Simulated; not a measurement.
# Pb2Ag4, PBE: a self-consistent calculation at fixed positions

Program: an electronic-structure code (development build), plane waves with its own PAW datasets. The cell is a known structure type with other elements put in, then strained and with its atoms displaced. It was generated, and needn't be a real material.

## Input

Lengths are in Å, energies in eV and positions fractional. Keys for the starting density, mixing and convergence are left out.

```yaml
crystal:
  lattice:
    - [-0.058296, 4.144373, 4.026749]
    - [4.062068, -0.011891, 3.980344]
    - [3.984159, 4.020058, 0.066019]
  atoms:
    - { symbol: Pb, position: [0.998857, 0.007272, 0.00361] }
    - { symbol: Pb, position: [0.287764, 0.274425, 0.195612] }
    - { symbol: Ag, position: [0.632832, 0.644635, 0.596879] }
    - { symbol: Ag, position: [0.15336, 0.676266, 0.583648] }
    - { symbol: Ag, position: [0.644514, 0.622419, 0.139509] }
    - { symbol: Ag, position: [0.606535, 0.117874, 0.627741] }
kpoints:
  mp_grid: { grid: [4, 4, 4], shift: [0.5, 0.0, 0.0] }
magnetization:
  spin_polarized: false
scf:
  occupations: { method: cold, width: 0.0452 }
  lower_state_search: "off"
hamiltonian:
  pseudopotentials: { kind: paw }
  xc: pbe
basis:
  ecutwfc: 420
```

## Result

- Free energy: -54174.5909 eV per cell, -9029.0985 eV per atom (its zero depends on the PAW datasets)
- Energy extrapolated to zero smearing: -54174.5910 eV per cell
- Valence electrons: 104
- k-points at the start of the run: 32
- Spin: not polarised

Electrons near each atom are the smooth valence density's integral over a sphere (radii in Å: Pb 1.40, Ag 1.40). The spheres may overlap, only waves up to 11 Å⁻¹ are summed, and the values aren't ionic charges.

| Atom | Electrons |
|---|---|
| Pb 1 | 11.94 |
| Pb 2 | 11.94 |
| Ag 3 | 18.10 |
| Ag 4 | 18.05 |
| Ag 5 | 18.10 |
| Ag 6 | 18.06 |

Long-wave Fourier components of the smooth valence density, as its integral over the cell times exp(-iG·r), in electrons:

| h k l | d, Å | Re | Im |
|---|---|---|---|
| 1 0 0 | 4.747 | -15.9 | 11.0 |
| 0 1 0 | 4.675 | -7.67 | 16.2 |
| 1 1 1 | 4.659 | -14.1 | -8.64 |
| 0 0 1 | 4.558 | -13.6 | 6.15 |
| 1 0 1 | 4.085 | 5.42 | -1.35 |
| 0 1 1 | 4.051 | 0.73 | -2.44 |
| 1 1 0 | 3.969 | 1.33 | 1.51 |
| 1 -1 0 | 2.926 | 14.5 | -3.65 |
| 2 1 1 | 2.888 | 14.0 | 2.43 |
| 1 2 1 | 2.843 | 12.1 | -11.7 |
| 1 1 2 | 2.829 | 14.3 | 4.46 |
| 1 0 -1 | 2.827 | 13.5 | 0.79 |
| 0 1 -1 | 2.808 | 10.6 | -15.6 |
| 2 0 1 | 2.496 | 18.2 | 25.4 |

This state isn't known to be the ground state.
